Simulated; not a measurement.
# Al2IP, r2SCAN: a self-consistent calculation at fixed positions

Program: an electronic-structure code (development build), plane waves with its own PAW datasets. The cell is a known structure type with other elements put in, at an estimated volume. It was generated, and needn't be a real material.

## Input

Lengths are in Å, energies in eV and positions fractional. Keys for the starting density, mixing and convergence are left out.

```yaml
crystal:
  lattice:
    - [3.983908, 0.0, 0.0]
    - [-1.991954, 3.450166, 0.0]
    - [-1.991954, 1.150055, 6.837042]
  atoms:
    - { symbol: Al, position: [0.2297, 0.7703, 0.6891] }
    - { symbol: Al, position: [0.7703, 0.2297, 0.3109] }
    - { symbol: I, position: [0.0, 0.0, 0.0] }
    - { symbol: P, position: [0.5, 0.5, 0.5] }
kpoints:
  mp_grid: { grid: [5, 5, 3], shift: [0.5, 0.5, 0.5] }
magnetization:
  spin_polarized: false
scf:
  occupations: { method: gaussian, width: 0.0321 }
  lower_state_search: "off"
hamiltonian:
  pseudopotentials: { kind: paw }
  xc: r2scan
basis:
  ecutwfc: 500
```

## Result

- Free energy: -9368.3795 eV per cell, -2342.0949 eV per atom (its zero depends on the PAW datasets)
- Energy extrapolated to zero smearing: -9368.3788 eV per cell
- Valence electrons: 28
- k-points at the start of the run: 24
- Spin: not polarised

Electrons near each atom are the smooth valence density's integral over a sphere (radii in Å: Al 1.40, I 1.40, P 1.39). The spheres may overlap, only waves up to 11 Å⁻¹ are summed, and the values aren't ionic charges.

| Atom | Electrons |
|---|---|
| Al 1 | 1.81 |
| Al 2 | 1.81 |
| I 3 | 15.10 |
| P 4 | 4.53 |

Long-wave Fourier components of the smooth valence density, as its integral over the cell times exp(-iG·r), in electrons:

| h k l | d, Å | Re | Im |
|---|---|---|---|
| 0 0 1 | 6.837 | 9.38 | 0.00 |
| 0 0 2 | 3.418 | 12.5 | 0.00 |
| 0 1 0 | 3.402 | 9.00 | 0.00 |
| 1 0 0 | 3.402 | 9.00 | 0.00 |
| 1 -1 -1 | 3.402 | 9.02 | 0.00 |
| 0 1 1 | 3.270 | 11.8 | 0.00 |
| 1 -1 0 | 3.270 | 11.8 | 0.00 |
| 1 0 -1 | 3.270 | 11.8 | 0.00 |
| 0 1 -1 | 2.862 | 11.9 | 0.00 |
| 1 0 1 | 2.862 | 11.9 | 0.00 |
| 1 -1 -2 | 2.862 | 11.9 | 0.00 |
| 0 1 2 | 2.640 | 7.99 | 0.00 |
| 1 -1 1 | 2.640 | 7.98 | 0.00 |
| 1 0 -2 | 2.640 | 7.99 | 0.00 |

This state isn't known to be the ground state.
